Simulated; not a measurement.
# TeNa2Sn4, r2SCAN: a self-consistent calculation at fixed positions

Program: an electronic-structure code (development build), plane waves with its own PAW datasets. The cell is a stack of two films. It was generated, and needn't be a real material.

## Input

Lengths are in Å, energies in eV and positions fractional. Keys for the starting density, mixing and convergence are left out.

```yaml
crystal:
  lattice:
    - [4.808976, 0.032166, -0.017189]
    - [2.432344, 4.212602, 0.054751]
    - [-0.042137, 0.179309, 12.369412]
  atoms:
    - { symbol: Te, position: [0.075096, 0.515739, 0.197946] }
    - { symbol: Na, position: [0.368033, 0.870017, 0.299516] }
    - { symbol: Na, position: [0.69009, 0.206842, 0.0777] }
    - { symbol: Sn, position: [0.569098, 0.924122, 0.507524] }
    - { symbol: Sn, position: [0.845354, 0.274591, 0.782683] }
    - { symbol: Sn, position: [0.917546, 0.213838, 0.573132] }
    - { symbol: Sn, position: [0.212643, 0.599817, 0.849948] }
kpoints:
  mp_grid: { grid: [4, 4, 2], shift: [0.5, 0.0, 0.5] }
magnetization:
  spin_polarized: false
scf:
  occupations: { method: fermi_dirac, width: 0.0685 }
  lower_state_search: "off"
hamiltonian:
  pseudopotentials: { kind: paw }
  xc: r2scan
basis:
  ecutwfc: 500
```

## Result

- Free energy: -34127.4724 eV per cell, -4875.3532 eV per atom (its zero depends on the PAW datasets)
- Energy extrapolated to zero smearing: -34127.4520 eV per cell
- Valence electrons: 90
- k-points at the start of the run: 16
- Spin: not polarised

Electrons near each atom are the smooth valence density's integral over a sphere (radii in Å: Te 1.40, Na 1.40, Sn 1.40). The spheres may overlap, only waves up to 11 Å⁻¹ are summed, and the values aren't ionic charges.

| Atom | Electrons |
|---|---|
| Te 1 | 14.14 |
| Na 2 | 8.31 |
| Na 3 | 8.20 |
| Sn 4 | 12.21 |
| Sn 5 | 12.31 |
| Sn 6 | 12.31 |
| Sn 7 | 12.17 |

Long-wave Fourier components of the smooth valence density, as its integral over the cell times exp(-iG·r), in electrons:

| h k l | d, Å | Re | Im |
|---|---|---|---|
| 0 0 1 | 12.365 | -4.82 | 3.49 |
| 0 0 2 | 6.183 | -8.76 | -5.05 |
| 1 1 0 | 4.196 | 4.43 | -2.01 |
| 0 1 0 | 4.195 | -3.37 | -9.97 |
| 1 0 0 | 4.148 | 10.6 | 3.84 |
| 0 0 3 | 4.122 | -30.8 | 9.93 |
| 0 1 1 | 4.009 | -7.61 | -3.24 |
| 1 1 1 | 3.984 | 13.1 | 38.0 |
| 1 1 -1 | 3.964 | 5.84 | 0.44 |
| 1 0 -1 | 3.958 | 15.8 | -13.7 |
| 0 1 -1 | 3.937 | -31.2 | -0.55 |
| 1 0 1 | 3.908 | -3.25 | 0.34 |
| 0 1 2 | 3.520 | 2.32 | -5.63 |
| 1 1 2 | 3.486 | -2.64 | 5.11 |

This state isn't known to be the ground state.
